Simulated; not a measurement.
# CoCl2, r2SCAN: a self-consistent calculation at fixed positions

Program: an electronic-structure code (development build), plane waves with its own PAW datasets. The cell is a known structure type with other elements put in, then strained and with its atoms displaced. It was generated, and needn't be a real material.

## Input

Lengths are in Å, energies in eV and positions fractional. Keys for the starting density, mixing and convergence are left out.

```yaml
crystal:
  lattice:
    - [3.548498, -0.01229, 0.046418]
    - [-1.784893, 3.07971, -0.043925]
    - [0.082799, -2.088053, 5.661283]
  atoms:
    - { symbol: Co, position: [0.963684, 0.03565, 0.973451] }
    - { symbol: Cl, position: [0.289622, 0.566343, 0.708382] }
    - { symbol: Cl, position: [0.699983, 0.494318, 0.24353] }
kpoints:
  mp_grid: { grid: [6, 6, 3], shift: [0.0, 0.0, 0.5] }
magnetization:
  spin_polarized: false
scf:
  occupations: { method: fermi_dirac }
  lower_state_search: "off"
hamiltonian:
  pseudopotentials: { kind: paw }
  xc: r2scan
basis:
  ecutwfc: 500
```

## Result

- Free energy: -7299.6105 eV per cell, -2433.2035 eV per atom (its zero depends on the PAW datasets)
- Energy extrapolated to zero smearing: -7299.5262 eV per cell
- Valence electrons: 31
- k-points at the start of the run: 56
- Spin: not polarised

Electrons near each atom are the smooth valence density's integral over a sphere (radii in Å: Co 1.39, Cl 1.28). The spheres may overlap, only waves up to 11 Å⁻¹ are summed, and the values aren't ionic charges.

| Atom | Electrons |
|---|---|
| Co 1 | 16.08 |
| Cl 2 | 6.18 |
| Cl 3 | 6.17 |

Long-wave Fourier components of the smooth valence density, as its integral over the cell times exp(-iG·r), in electrons:

| h k l | d, Å | Re | Im |
|---|---|---|---|
| 0 0 1 | 5.646 | 13.8 | 2.34 |
| 0 1 -1 | 3.031 | 13.8 | -5.55 |
| 1 0 0 | 3.023 | 10.2 | 2.78 |
| 1 -1 0 | 3.016 | 11.6 | 5.56 |
| 1 -1 1 | 2.924 | 3.82 | 4.75 |
| 0 1 0 | 2.877 | 5.73 | -1.52 |
| 1 0 -1 | 2.866 | 6.22 | 1.49 |
| 0 0 2 | 2.823 | 5.53 | 2.13 |
| 0 1 -2 | 2.503 | 13.6 | -8.14 |
| 1 0 1 | 2.501 | 15.3 | 5.28 |
| 1 -1 -1 | 2.457 | 15.5 | 3.51 |
| 1 -1 2 | 2.314 | 8.14 | 7.94 |
| 0 1 1 | 2.261 | 10.0 | -0.59 |
| 1 0 -2 | 2.254 | 12.3 | -1.60 |

This state isn't known to be the ground state.
